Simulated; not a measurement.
# ErV2O8K3, r2SCAN: a self-consistent calculation at fixed positions

Program: an electronic-structure code (development build), plane waves with its own PAW datasets. The cell is strained, with displaced atoms. It was generated, and needn't be a real material.

## Input

Lengths are in Å, energies in eV and positions fractional. Keys for the starting density, mixing and convergence are left out.

```yaml
crystal:
  lattice:
    - [6.02403306, -0.03796166, -0.05960352]
    - [-3.04489231, 5.25463649, 0.02664526]
    - [-0.07707667, -0.00471332, 7.77036803]
  atoms:
    - { symbol: Er, position: [0.01058936, 0.00469137, 0.52120783] }
    - { symbol: V, position: [0.64897305, 0.33560082, 0.73656401] }
    - { symbol: V, position: [0.32960486, 0.6598864, 0.25584359] }
    - { symbol: O, position: [0.671108, 0.34235589, 0.94877192] }
    - { symbol: O, position: [0.34180425, 0.64726129, 0.04182169] }
    - { symbol: O, position: [0.36254331, 0.19392648, 0.67623145] }
    - { symbol: O, position: [0.81307687, 0.16489864, 0.66372858] }
    - { symbol: O, position: [0.82193588, 0.62844897, 0.67035266] }
    - { symbol: O, position: [0.16732858, 0.31880919, 0.32570259] }
    - { symbol: O, position: [0.18474371, 0.83227978, 0.33409091] }
    - { symbol: O, position: [0.65086806, 0.83235606, 0.31641981] }
    - { symbol: K, position: [0.64956388, 0.30722764, 0.31284251] }
    - { symbol: K, position: [0.32842614, 0.68924506, 0.71369259] }
    - { symbol: K, position: [0.98447827, 0.98940784, 0.01654142] }
kpoints:
  mp_grid: { grid: [4, 4, 3], shift: [0.0, 0.5, 0.5] }
magnetization:
  spin_polarized: false
scf:
  occupations: { method: fermi_dirac }
  lower_state_search: standard
hamiltonian:
  pseudopotentials: { kind: paw }
  xc: r2scan
basis:
  ecutwfc: 500
```

## Result

- Free energy: -27122.2233 eV per cell, -1937.3017 eV per atom (its zero depends on the PAW datasets)
- Energy extrapolated to zero smearing: -27122.0199 eV per cell
- Valence electrons: 123
- k-points at the start of the run: 24
- Spin: not polarised

Electrons near each atom are the smooth valence density's integral over a sphere (radii in Å: Er 1.40, V 1.40, O 0.95, K 1.40). The spheres may overlap, only waves up to 11 Å⁻¹ are summed, and the values aren't ionic charges.

| Atom | Electrons |
|---|---|
| Er 1 | 19.98 |
| V 2 | 15.71 |
| V 3 | 14.25 |
| O 4 | 5.71 |
| O 5 | 5.69 |
| O 6 | 5.97 |
| O 7 | 5.69 |
| O 8 | 5.84 |
| O 9 | 5.66 |
| O 10 | 5.69 |
| O 11 | 5.71 |
| K 12 | 7.83 |
| K 13 | 7.84 |
| K 14 | 7.78 |

Long-wave Fourier components of the smooth valence density, as its integral over the cell times exp(-iG·r), in electrons:

| h k l | d, Å | Re | Im |
|---|---|---|---|
| 0 0 1 | 7.769 | -23.6 | 2.25 |
| 1 -1 0 | 5.249 | 6.71 | -1.52 |
| 0 1 0 | 5.235 | 6.82 | -1.98 |
| 1 0 0 | 5.192 | 3.48 | -1.00 |
| 1 -1 -1 | 4.383 | -33.7 | 2.46 |
| 1 0 -1 | 4.353 | 3.26 | 0.24 |
| 0 1 -1 | 4.344 | -33.6 | 3.44 |
| 0 1 1 | 4.339 | 0.63 | 2.52 |
| 1 -1 1 | 4.316 | 7.18 | 3.67 |
| 1 0 1 | 4.282 | -32.8 | 1.02 |
| 0 0 2 | 3.885 | -15.3 | -4.84 |
| 1 -1 -2 | 3.148 | 25.1 | 5.16 |
| 1 0 -2 | 3.137 | 27.3 | 6.04 |
| 0 1 -2 | 3.122 | 23.9 | 3.35 |

This state isn't known to be the ground state.
